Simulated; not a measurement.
# CSH3, a composed functional: a self-consistent calculation at fixed positions

Program: an electronic-structure code (development build), plane waves with its own PAW datasets. The system is an isolated atom, molecule or cluster in a periodic box.

## Input

Lengths are in Å, energies in eV and positions fractional. Keys for the starting density, mixing and convergence are left out.

```yaml
crystal:
  lattice:
    - [9.68301, 0.0, 0.0]
    - [0.0, 10.449468, 0.0]
    - [0.0, 0.0, 10.716545]
  atoms:
    - { symbol: C, position: [0.495053388, 0.465438951, 0.551925445], spin: 1.0 }
    - { symbol: S, position: [0.412835744, 0.492597018, 0.413105084] }
    - { symbol: H, position: [0.435778456, 0.399330874, 0.617860776] }
    - { symbol: H, position: [0.587164256, 0.415970277, 0.528120748] }
    - { symbol: H, position: [0.473986444, 0.600669126, 0.382139224] }
kpoints:
  mp_grid: { grid: [1, 1, 1], shift: [0.0, 0.0, 0.0] }
magnetization:
  spin_polarized: true
scf:
  occupations: { method: fermi_dirac, width: 0.0208 }
hamiltonian:
  pseudopotentials: { kind: paw }
  xc: { exchange: r2scan, correlation: pbesol }
basis:
  ecutwfc: 500
```

## Result

- Free energy: -1207.7631 eV per cell, -241.5526 eV per atom (its zero depends on the PAW datasets)
- Energy extrapolated to zero smearing: -1207.7631 eV per cell
- Valence electrons: 13
- k-points at the start of the run: 1
- Spin: collinear
- Total spin moment of the cell: about 1.0 μB

Electrons near each atom are the smooth valence density's integral over a sphere (radii in Å: C 1.06, S 1.32, H 0.66). The spheres may overlap, only waves up to 11 Å⁻¹ are summed, and the values aren't ionic charges. The spin moments are the program's own, from other spheres that don't overlap.

| Atom | Electrons | Spin moment, μB |
|---|---|---|
| C 1 | 4.22 | 0.15 |
| S 2 | 5.83 | 0.02 |
| H 3 | 0.82 | -0.01 |
| H 4 | 0.92 | 0.01 |
| H 5 | 0.79 | 0.02 |

Long-wave Fourier components of the smooth valence density, as its integral over the cell times exp(-iG·r), in electrons:

| h k l | d, Å | Re | Im |
|---|---|---|---|
| 0 0 1 | 10.716 | -10.8 | -1.53 |
| 0 1 0 | 10.450 | -11.7 | -1.56 |
| 1 0 0 | 9.683 | -11.1 | -3.08 |
| 0 1 1 | 7.481 | 10.6 | 2.82 |
| 0 1 -1 | 7.481 | 8.95 | -0.07 |
| 1 0 1 | 7.185 | 7.89 | 3.40 |
| 1 0 -1 | 7.185 | 10.6 | 1.37 |
| 1 1 0 | 7.102 | 10.0 | 4.21 |
| 1 -1 0 | 7.102 | 10.0 | 1.47 |
| 1 1 1 | 5.920 | -7.92 | -4.46 |
| 1 1 -1 | 5.920 | -8.89 | -2.39 |
| 1 -1 1 | 5.920 | -6.28 | -1.86 |
| 1 -1 -1 | 5.920 | -10.4 | -0.11 |
| 0 0 2 | 5.358 | 5.76 | 1.75 |

This state isn't known to be the ground state.
